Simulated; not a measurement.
# S4Ba2Ru2, a composed functional: a self-consistent calculation at fixed positions

Program: an electronic-structure code (development build), plane waves with its own PAW datasets. The cell is a known structure type with other elements put in, at an estimated volume. It was generated, and needn't be a real material.

## Input

Lengths are in Å, energies in eV and positions fractional. Keys for the starting density, mixing and convergence are left out.

```yaml
crystal:
  lattice:
    - [4.51649, 0.0, 0.0]
    - [0.0, 4.51649, 0.0]
    - [0.0, 0.0, 9.066625]
  atoms:
    - { symbol: S, position: [0.75, 0.25, 0.5] }
    - { symbol: S, position: [0.25, 0.75, 0.5] }
    - { symbol: S, position: [0.25, 0.25, 0.1528] }
    - { symbol: S, position: [0.75, 0.75, 0.8472] }
    - { symbol: Ba, position: [0.25, 0.25, 0.8048] }
    - { symbol: Ba, position: [0.75, 0.75, 0.1952] }
    - { symbol: Ru, position: [0.25, 0.25, 0.4135] }
    - { symbol: Ru, position: [0.75, 0.75, 0.5865] }
kpoints:
  mp_grid: { grid: [4, 4, 2], shift: [0.5, 0.5, 0.5] }
magnetization:
  spin_polarized: false
scf:
  occupations: { method: fermi_dirac }
  lower_state_search: "off"
hamiltonian:
  pseudopotentials: { kind: paw }
  xc: { exchange: { rpbe: 0.36, b88: 0.64 }, correlation: pbe }
basis:
  ecutwfc: 420
```

## Result

- Free energy: -27350.2605 eV per cell, -3418.7826 eV per atom (its zero depends on the PAW datasets)
- Energy extrapolated to zero smearing: -27350.1160 eV per cell
- Valence electrons: 76
- k-points at the start of the run: 3
- Spin: not polarised

Electrons near each atom are the smooth valence density's integral over a sphere (radii in Å: S 1.32, Ba 1.40, Ru 1.40). The spheres may overlap, only waves up to 11 Å⁻¹ are summed, and the values aren't ionic charges.

| Atom | Electrons |
|---|---|
| S 1 | 5.60 |
| S 2 | 5.60 |
| S 3 | 5.38 |
| S 4 | 5.38 |
| Ba 5 | 7.37 |
| Ba 6 | 7.37 |
| Ru 7 | 15.31 |
| Ru 8 | 15.31 |

Long-wave Fourier components of the smooth valence density, as its integral over the cell times exp(-iG·r), in electrons:

| h k l | d, Å | Re | Im |
|---|---|---|---|
| 0 0 1 | 9.067 | -24.5 | 0.00 |
| 0 0 2 | 4.533 | 8.02 | 0.00 |
| 0 1 1 | 4.043 | -8.88 | 0.00 |
| 0 1 -1 | 4.043 | 8.88 | 0.00 |
| 1 0 1 | 4.043 | -8.88 | 0.00 |
| 1 0 -1 | 4.043 | 8.88 | 0.00 |
| 0 1 2 | 3.200 | 17.3 | 0.00 |
| 0 1 -2 | 3.200 | -17.3 | 0.00 |
| 1 0 2 | 3.200 | 17.3 | 0.00 |
| 1 0 -2 | 3.200 | -17.3 | 0.00 |
| 1 1 0 | 3.194 | -28.2 | 0.00 |
| 1 -1 0 | 3.194 | 28.2 | 0.00 |
| 0 0 3 | 3.022 | -15.2 | 0.00 |
| 1 1 1 | 3.012 | 5.96 | 0.00 |

This state isn't known to be the ground state.
